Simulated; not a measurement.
# Cd2O2Cl2H2, r2SCANh: a self-consistent calculation at fixed positions

Program: an electronic-structure code (development build), plane waves with its own PAW datasets. The cell matches entry 1520991 of the Crystallography Open Database, at 1.035 times its volume per atom.

## Input

Lengths are in Å, energies in eV and positions fractional. Keys for the starting density, mixing and convergence are left out.

```yaml
crystal:
  lattice:
    - [3.707247, 0.0, 0.0]
    - [-1.853624, 3.21057, 0.0]
    - [0.0, 0.0, 10.348993]
  atoms:
    - { symbol: Cd, position: [0.3333, 0.6667, 0.00791] }
    - { symbol: Cd, position: [0.6666, 0.3333, 0.50791] }
    - { symbol: O, position: [0.0, 0.0, 0.0892] }
    - { symbol: O, position: [0.0, 0.0, 0.5892] }
    - { symbol: Cl, position: [0.3333, 0.6667, 0.3433] }
    - { symbol: Cl, position: [0.6666, 0.3333, 0.8433] }
    - { symbol: H, position: [0.0, 0.0, 0.18] }
    - { symbol: H, position: [0.0, 0.0, 0.68] }
kpoints:
  mp_grid: { grid: [4, 4, 1], shift: [0, 0, 0] }
magnetization:
  spin_polarized: false
scf:
  occupations: { method: fermi_dirac }
hamiltonian:
  pseudopotentials: { kind: paw }
  xc: r2scanh
basis:
  ecutwfc: 500
```

## Result

The hybrid ran on the mesh above. Its free energy and density were then corrected to a 6×6×2 mesh, by adding the change that an r2SCAN run showed between the two meshes.

- Free energy: -19876.8160 eV per cell, -2484.6020 eV per atom (its zero depends on the PAW datasets)
- Valence electrons: 68
- k-points at the start of the run: 7
- Spin: not polarised

Electrons near each atom are the smooth valence density's integral over a sphere (radii in Å: Cd 1.40, O 0.95, Cl 1.28, H 0.66). The spheres may overlap, only waves up to 11 Å⁻¹ are summed, and the values aren't ionic charges.

| Atom | Electrons |
|---|---|
| Cd 1 | 18.55 |
| Cd 2 | 18.55 |
| O 3 | 5.87 |
| O 4 | 5.87 |
| Cl 5 | 6.24 |
| Cl 6 | 6.24 |
| H 7 | 1.13 |
| H 8 | 1.13 |

Long-wave Fourier components of the smooth valence density, as its integral over the cell times exp(-iG·r), in electrons:

| h k l | d, Å | Re | Im |
|---|---|---|---|
| 0 0 2 | 5.175 | 33.5 | -4.16 |
| 1 0 0 | 3.211 | -7.37 | -0.01 |
| 1 -1 0 | 3.211 | -7.37 | -0.01 |
| 0 1 0 | 3.211 | -7.36 | 0.00 |
| 1 0 1 | 3.066 | -6.39 | -20.1 |
| 1 0 -1 | 3.066 | 6.40 | -20.1 |
| 1 -1 1 | 3.066 | 6.39 | 20.1 |
| 1 -1 -1 | 3.066 | -6.40 | 20.1 |
| 0 1 1 | 3.066 | 6.40 | 20.1 |
| 0 1 -1 | 3.066 | -6.40 | 20.1 |
| 1 0 2 | 2.728 | -8.25 | -9.96 |
| 1 0 -2 | 2.728 | -8.25 | 9.94 |
| 1 -1 2 | 2.728 | -8.25 | -9.96 |
| 1 -1 -2 | 2.728 | -8.25 | 9.94 |

This state isn't known to be the ground state.
